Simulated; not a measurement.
# Mg4Se4S, PBEsol: a self-consistent calculation at fixed positions

Program: an electronic-structure code (development build), plane waves with its own PAW datasets. The cell is a crystal's, with a point defect. It was generated, and needn't be a real material.

## Input

Lengths are in Å, energies in eV and positions fractional. Keys for the starting density, mixing and convergence are left out.

```yaml
crystal:
  lattice:
    - [-2.798843, -0.017049, 2.778998]
    - [2.754948, -5.546725, 2.769201]
    - [2.832864, 5.590541, 2.778919]
  atoms:
    - { symbol: Mg, position: [0.018341, 0.976386, 0.980679] }
    - { symbol: Mg, position: [0.011331, 0.448028, 0.490015] }
    - { symbol: Mg, position: [0.464315, 0.016983, 0.500868] }
    - { symbol: Mg, position: [0.383079, 0.455205, 0.941486] }
    - { symbol: Se, position: [0.913594, 0.235031, 0.732086] }
    - { symbol: Se, position: [0.010534, 0.737678, 0.228526] }
    - { symbol: Se, position: [0.520355, 0.222281, 0.263701] }
    - { symbol: Se, position: [0.531253, 0.755224, 0.730007] }
    - { symbol: S, position: [0.053787, 0.406362, 0.138764] }
kpoints:
  mp_grid: { grid: [5, 3, 3], shift: [0.0, 0.0, 0.5] }
magnetization:
  spin_polarized: false
scf:
  occupations: { method: fermi_dirac }
  lower_state_search: "off"
hamiltonian:
  pseudopotentials: { kind: paw }
  xc: pbesol
basis:
  ecutwfc: 420
```

## Result

- Free energy: -30234.2207 eV per cell, -3359.3579 eV per atom (its zero depends on the PAW datasets)
- Energy extrapolated to zero smearing: -30234.2045 eV per cell
- Valence electrons: 110
- k-points at the start of the run: 23
- Spin: not polarised

Electrons near each atom are the smooth valence density's integral over a sphere (radii in Å: Mg 1.40, Se 1.40, S 1.32). The spheres may overlap, only waves up to 11 Å⁻¹ are summed, and the values aren't ionic charges.

| Atom | Electrons |
|---|---|
| Mg 1 | 8.88 |
| Mg 2 | 9.10 |
| Mg 3 | 9.04 |
| Mg 4 | 9.52 |
| Se 5 | 15.27 |
| Se 6 | 15.26 |
| Se 7 | 15.23 |
| Se 8 | 15.06 |
| S 9 | 5.91 |

Long-wave Fourier components of the smooth valence density, as its integral over the cell times exp(-iG·r), in electrons:

| h k l | d, Å | Re | Im |
|---|---|---|---|
| 0 0 1 | 6.463 | -0.21 | -0.13 |
| 0 1 0 | 6.396 | -0.20 | -7.55 |
| 0 1 -1 | 5.568 | -1.32 | 1.97 |
| 1 0 0 | 3.944 | 4.07 | 0.07 |
| 0 1 1 | 3.937 | -3.40 | 5.27 |
| 1 0 -1 | 3.383 | 13.4 | -0.06 |
| 0 1 -2 | 3.372 | -5.06 | -1.99 |
| 1 -1 0 | 3.358 | -10.3 | 3.81 |
| 1 1 0 | 3.356 | -2.68 | 5.60 |
| 1 0 1 | 3.351 | 0.27 | -10.4 |
| 0 2 -1 | 3.343 | 6.23 | 3.96 |
| 1 1 -1 | 3.232 | -17.3 | 1.60 |
| 0 0 2 | 3.232 | -18.1 | -1.87 |
| 1 -1 1 | 3.205 | -16.3 | 5.89 |

This state isn't known to be the ground state.
